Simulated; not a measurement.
# Se2K2Cu2, PBE +U with spin-orbit coupling: a self-consistent calculation at fixed positions

Program: an electronic-structure code (development build), plane waves with its own PAW datasets. The cell is strained, with displaced atoms. It was generated, and needn't be a real material.

## Input

Lengths are in Å, energies in eV and positions fractional. Keys for the starting density, mixing and convergence are left out.

```yaml
crystal:
  lattice:
    - [4.27761, -0.000255, -0.001396]
    - [-2.139026, 3.711069, 0.009575]
    - [-0.003187, 0.023393, 9.766962]
  atoms:
    - { symbol: Se, position: [0.339084, 0.672145, 0.250245] }
    - { symbol: Se, position: [0.670702, 0.332315, 0.749856] }
    - { symbol: K, position: [0.002746, 0.008261, 0.002154] }
    - { symbol: K, position: [0.010892, 0.000814, 0.503405] }
    - { symbol: Cu, position: [0.335982, 0.670764, 0.752148], spin: 1, spin_axis: [-0.00033, 0.0024, 1.0] }
    - { symbol: Cu, position: [0.665375, 0.33711, 0.249777], spin: 1, spin_axis: [-0.00033, 0.0024, 1.0] }
kpoints:
  mp_grid: { grid: [5, 5, 2], shift: [0.0, 0.0, 0.0] }
magnetization:
  noncollinear: true
  spin_orbit: true
scf:
  occupations: { method: cold, width: 0.0681 }
hamiltonian:
  pseudopotentials: { kind: paw_fr }
  xc: pbe
  hubbard:
    projectors: all-electron-ortho-atomic
    sites: [{ species: Cu, l: d, u: 3.53, j: 0.56 }]
basis:
  ecutwfc: 420
```

## Result

- Free energy: -27268.8682 eV per cell, -4544.8114 eV per atom (its zero depends on the PAW datasets)
- Energy extrapolated to zero smearing: -27268.8682 eV per cell
- Valence electrons: 88
- k-points at the start of the run: 50
- Spin: spinor wavefunctions, with every site's spin moment under 0.01 μB

Electrons near each atom are the smooth valence density's integral over a sphere (radii in Å: Se 1.40, K 1.40, Cu 1.40). The spheres may overlap, only waves up to 11 Å⁻¹ are summed, and the values aren't ionic charges.

| Atom | Electrons |
|---|---|
| Se 1 | 15.14 |
| Se 2 | 15.14 |
| K 3 | 7.81 |
| K 4 | 7.82 |
| Cu 5 | 18.51 |
| Cu 6 | 18.51 |

Eigenvalues of the Hubbard occupation matrices (spin and orbital together):

- Cu 5 3d: 0.98 0.98 0.99 0.99 0.99 0.99 1.00 1.00 1.00 1.00
- Cu 6 3d: 0.98 0.98 0.99 0.99 0.99 0.99 1.00 1.00 1.00 1.00

Long-wave Fourier components of the smooth valence density, as the integral over the cell of the density times exp(-iG·r), in electrons:

| h k l | d, Å | Re | Im |
|---|---|---|---|
| 0 0 1 | 9.767 | 0.24 | 0.06 |
| 0 0 2 | 4.883 | -47.8 | -0.05 |
| 0 1 0 | 3.711 | -15.8 | 0.22 |
| 1 -1 0 | 3.706 | -16.3 | -0.28 |
| 1 0 0 | 3.706 | -16.7 | -0.06 |
| 0 1 1 | 3.474 | -6.03 | 0.31 |
| 1 -1 -1 | 3.469 | 6.41 | 1.56 |
| 1 0 1 | 3.467 | 5.95 | 0.70 |
| 0 1 -1 | 3.463 | 5.83 | -0.52 |
| 1 0 -1 | 3.463 | -6.13 | -0.43 |
| 1 -1 1 | 3.462 | -6.60 | -0.14 |
| 0 0 3 | 3.256 | -0.59 | 0.14 |
| 0 1 2 | 2.962 | 34.4 | -1.30 |
| 1 -1 -2 | 2.957 | 35.6 | 0.50 |

This state isn't known to be the ground state.
